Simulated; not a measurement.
# Ho2Zn4, a composed functional: a self-consistent calculation at fixed positions

Program: an electronic-structure code (development build), plane waves with its own PAW datasets. The cell is a known structure type with other elements put in, then strained and with its atoms displaced. It was generated, and needn't be a real material.

## Input

Lengths are in Å, energies in eV and positions fractional. Keys for the starting density, mixing and convergence are left out.

```yaml
crystal:
  lattice:
    - [0.029721, 3.779274, 3.866458]
    - [4.006972, -0.076128, 3.972307]
    - [3.883821, 3.761971, 0.047024]
  atoms:
    - { symbol: Ho, position: [0.982242, 0.009563, 0.999518] }
    - { symbol: Ho, position: [0.223483, 0.258032, 0.288753] }
    - { symbol: Zn, position: [0.633429, 0.614523, 0.641691] }
    - { symbol: Zn, position: [0.140746, 0.621944, 0.622478] }
    - { symbol: Zn, position: [0.58356, 0.636044, 0.136453] }
    - { symbol: Zn, position: [0.622226, 0.163899, 0.59673] }
kpoints:
  mp_grid: { grid: [4, 4, 4], shift: [0.0, 0.0, 0.5] }
magnetization:
  spin_polarized: false
scf:
  occupations: { method: fermi_dirac }
  lower_state_search: "off"
hamiltonian:
  pseudopotentials: { kind: paw }
  xc:
    exchange: { pbe: { weight: 1.0, kappa: 1.194, mu: 0.2138 } }
    correlation: { pbe: { weight: 1.0, beta: 0.0855 } }
basis:
  ecutwfc: 420
```

## Result

- Free energy: -35881.5860 eV per cell, -5980.2643 eV per atom (its zero depends on the PAW datasets)
- Energy extrapolated to zero smearing: -35880.9444 eV per cell
- Valence electrons: 90
- k-points at the start of the run: 32
- Spin: not polarised

Electrons near each atom are the smooth valence density's integral over a sphere (radii in Å: Ho 1.40, Zn 1.40). The spheres may overlap, only waves up to 11 Å⁻¹ are summed, and the values aren't ionic charges.

| Atom | Electrons |
|---|---|
| Ho 1 | 18.99 |
| Ho 2 | 19.00 |
| Zn 3 | 11.32 |
| Zn 4 | 11.33 |
| Zn 5 | 11.33 |
| Zn 6 | 11.33 |

Long-wave Fourier components of the smooth valence density, as its integral over the cell times exp(-iG·r), in electrons:

| h k l | d, Å | Re | Im |
|---|---|---|---|
| 0 1 0 | 4.593 | -0.33 | -5.27 |
| 1 1 1 | 4.474 | 5.41 | 2.67 |
| 1 0 0 | 4.432 | 3.14 | -2.92 |
| 0 0 1 | 4.406 | -2.53 | -3.23 |
| 0 1 1 | 3.927 | 2.61 | 3.62 |
| 1 1 0 | 3.893 | 4.96 | -1.13 |
| 1 0 1 | 3.808 | -0.73 | 3.10 |
| 1 2 1 | 2.820 | 26.0 | 0.23 |
| 1 -1 0 | 2.767 | 24.9 | 5.47 |
| 0 1 -1 | 2.742 | 25.7 | 6.29 |
| 1 0 -1 | 2.713 | 24.4 | 3.84 |
| 2 1 1 | 2.703 | 24.5 | 7.70 |
| 1 1 2 | 2.702 | 24.3 | -2.03 |
| 0 2 1 | 2.405 | 25.5 | 19.6 |

This state isn't known to be the ground state.
